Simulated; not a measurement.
# TbO4, PBE: a self-consistent calculation at fixed positions

Program: an electronic-structure code (development build), plane waves with its own PAW datasets. The system is an isolated atom, molecule or cluster in a periodic box.

## Input

Lengths are in Å, energies in eV and positions fractional. Keys for the starting density, mixing and convergence are left out.

```yaml
crystal:
  lattice:
    - [10.835139, 0.0, 0.0]
    - [0.0, 10.835139, 0.0]
    - [0.0, 0.0, 10.835139]
  atoms:
    - { symbol: Tb, position: [0.5, 0.5, 0.5], spin: 6 }
    - { symbol: O, position: [0.613229471, 0.613229471, 0.613229471] }
    - { symbol: O, position: [0.613229471, 0.386770529, 0.386770529] }
    - { symbol: O, position: [0.386770529, 0.613229471, 0.386770529] }
    - { symbol: O, position: [0.386770529, 0.386770529, 0.613229471] }
kpoints:
  mp_grid: { grid: [1, 1, 1], shift: [0.0, 0.0, 0.0] }
magnetization:
  spin_polarized: true
scf:
  occupations: { method: fermi_dirac, width: 0.0343 }
hamiltonian:
  pseudopotentials: { kind: paw }
  xc: pbe
basis:
  ecutwfc: 420
```

## Result

- Free energy: -12203.6342 eV per cell, -2440.7268 eV per atom (its zero depends on the PAW datasets)
- Energy extrapolated to zero smearing: -12203.6222 eV per cell
- Valence electrons: 43
- k-points at the start of the run: 1 (the crystal's symmetry wasn't imposed)
- Spin: collinear
- Total spin moment of the cell: about 11.0 μB

Electrons near each atom are the smooth valence density's integral over a sphere (radii in Å: Tb 1.40, O 0.95). The spheres may overlap, only waves up to 11 Å⁻¹ are summed, and the values aren't ionic charges. The spin moments are the program's own, from other spheres that don't overlap.

| Atom | Electrons | Spin moment, μB |
|---|---|---|
| Tb 1 | 17.03 | 6.08 |
| O 2 | 5.31 | 1.04 |
| O 3 | 5.31 | 1.04 |
| O 4 | 5.31 | 1.04 |
| O 5 | 5.31 | 1.04 |

Long-wave Fourier components of the smooth valence density, as its integral over the cell times exp(-iG·r), in electrons:

| h k l | d, Å | Re | Im |
|---|---|---|---|
| 0 0 1 | 10.835 | -35.6 | 0.00 |
| 0 1 0 | 10.835 | -35.6 | 0.00 |
| 1 0 0 | 10.835 | -35.6 | 0.00 |
| 0 1 1 | 7.662 | 30.1 | 0.00 |
| 0 1 -1 | 7.662 | 30.1 | 0.00 |
| 1 0 1 | 7.662 | 30.1 | 0.00 |
| 1 0 -1 | 7.662 | 30.1 | 0.00 |
| 1 1 0 | 7.662 | 30.1 | 0.00 |
| 1 -1 0 | 7.662 | 30.1 | 0.00 |
| 1 1 1 | 6.256 | -25.9 | -6.43 |
| 1 1 -1 | 6.256 | -25.9 | 6.43 |
| 1 -1 1 | 6.256 | -25.9 | 6.43 |
| 1 -1 -1 | 6.256 | -25.9 | -6.43 |
| 0 0 2 | 5.418 | 18.7 | 0.00 |

This state isn't known to be the ground state.
